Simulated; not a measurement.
# S4Sb4I4, LDA: a self-consistent calculation at fixed positions

Program: an electronic-structure code (development build), plane waves with its own PAW datasets. The cell matches entry 1535787 of the Crystallography Open Database, at 1.006 times its volume per atom.

## Input

Lengths are in Å, energies in eV and positions fractional. Keys for the starting density, mixing and convergence are left out.

```yaml
crystal:
  lattice:
    - [8.505459, 0.0, 0.0]
    - [0.0, 10.11839, 0.0]
    - [0.0, 0.0, 4.167575]
  atoms:
    - { symbol: S, position: [0.835, 0.06, 0.25] }
    - { symbol: S, position: [0.165, 0.94, 0.75] }
    - { symbol: S, position: [0.335, 0.44, 0.25] }
    - { symbol: S, position: [0.665, 0.56, 0.75] }
    - { symbol: Sb, position: [0.118, 0.13, 0.25] }
    - { symbol: Sb, position: [0.882, 0.87, 0.75] }
    - { symbol: Sb, position: [0.618, 0.37, 0.25] }
    - { symbol: Sb, position: [0.382, 0.63, 0.75] }
    - { symbol: I, position: [0.515, 0.825, 0.25] }
    - { symbol: I, position: [0.485, 0.175, 0.75] }
    - { symbol: I, position: [0.015, 0.675, 0.25] }
    - { symbol: I, position: [0.985, 0.325, 0.75] }
kpoints:
  mp_grid: { grid: [2, 2, 4], shift: [0.0, 0.5, 0.0] }
magnetization:
  spin_polarized: false
scf:
  occupations: { method: cold, width: 0.0386 }
  lower_state_search: "off"
hamiltonian:
  pseudopotentials: { kind: paw }
  xc: lda
basis:
  ecutwfc: 420
```

## Result

- Free energy: -58248.1206 eV per cell, -4854.0101 eV per atom (its zero depends on the PAW datasets)
- Energy extrapolated to zero smearing: -58248.1206 eV per cell
- Valence electrons: 152
- k-points at the start of the run: 6
- Spin: not polarised

Electrons near each atom are the smooth valence density's integral over a sphere (radii in Å: S 1.32, Sb 1.40, I 1.40). The spheres may overlap, only waves up to 11 Å⁻¹ are summed, and the values aren't ionic charges.

| Atom | Electrons |
|---|---|
| S 1 | 5.16 |
| S 2 | 5.16 |
| S 3 | 5.16 |
| S 4 | 5.16 |
| Sb 5 | 12.86 |
| Sb 6 | 12.86 |
| Sb 7 | 12.86 |
| Sb 8 | 12.86 |
| I 9 | 15.05 |
| I 10 | 15.05 |
| I 11 | 15.05 |
| I 12 | 15.05 |

Long-wave Fourier components of the smooth valence density, as its integral over the cell times exp(-iG·r), in electrons:

| h k l | d, Å | Re | Im |
|---|---|---|---|
| 1 1 0 | 6.511 | 8.67 | 0.00 |
| 1 -1 0 | 6.511 | 8.67 | 0.00 |
| 0 2 0 | 5.059 | -22.5 | 0.00 |
| 1 2 0 | 4.348 | -24.3 | 0.00 |
| 1 -2 0 | 4.348 | 24.3 | 0.00 |
| 2 0 0 | 4.253 | 46.5 | 0.00 |
| 2 1 0 | 3.921 | -17.7 | 0.00 |
| 2 -1 0 | 3.921 | 17.7 | 0.00 |
| 0 1 1 | 3.853 | 7.52 | 0.00 |
| 0 1 -1 | 3.853 | -7.52 | 0.00 |
| 1 1 1 | 3.510 | -5.88 | 0.00 |
| 1 1 -1 | 3.510 | 5.88 | 0.00 |
| 1 -1 1 | 3.510 | -5.88 | 0.00 |
| 1 -1 -1 | 3.510 | 5.88 | 0.00 |

This state isn't known to be the ground state.
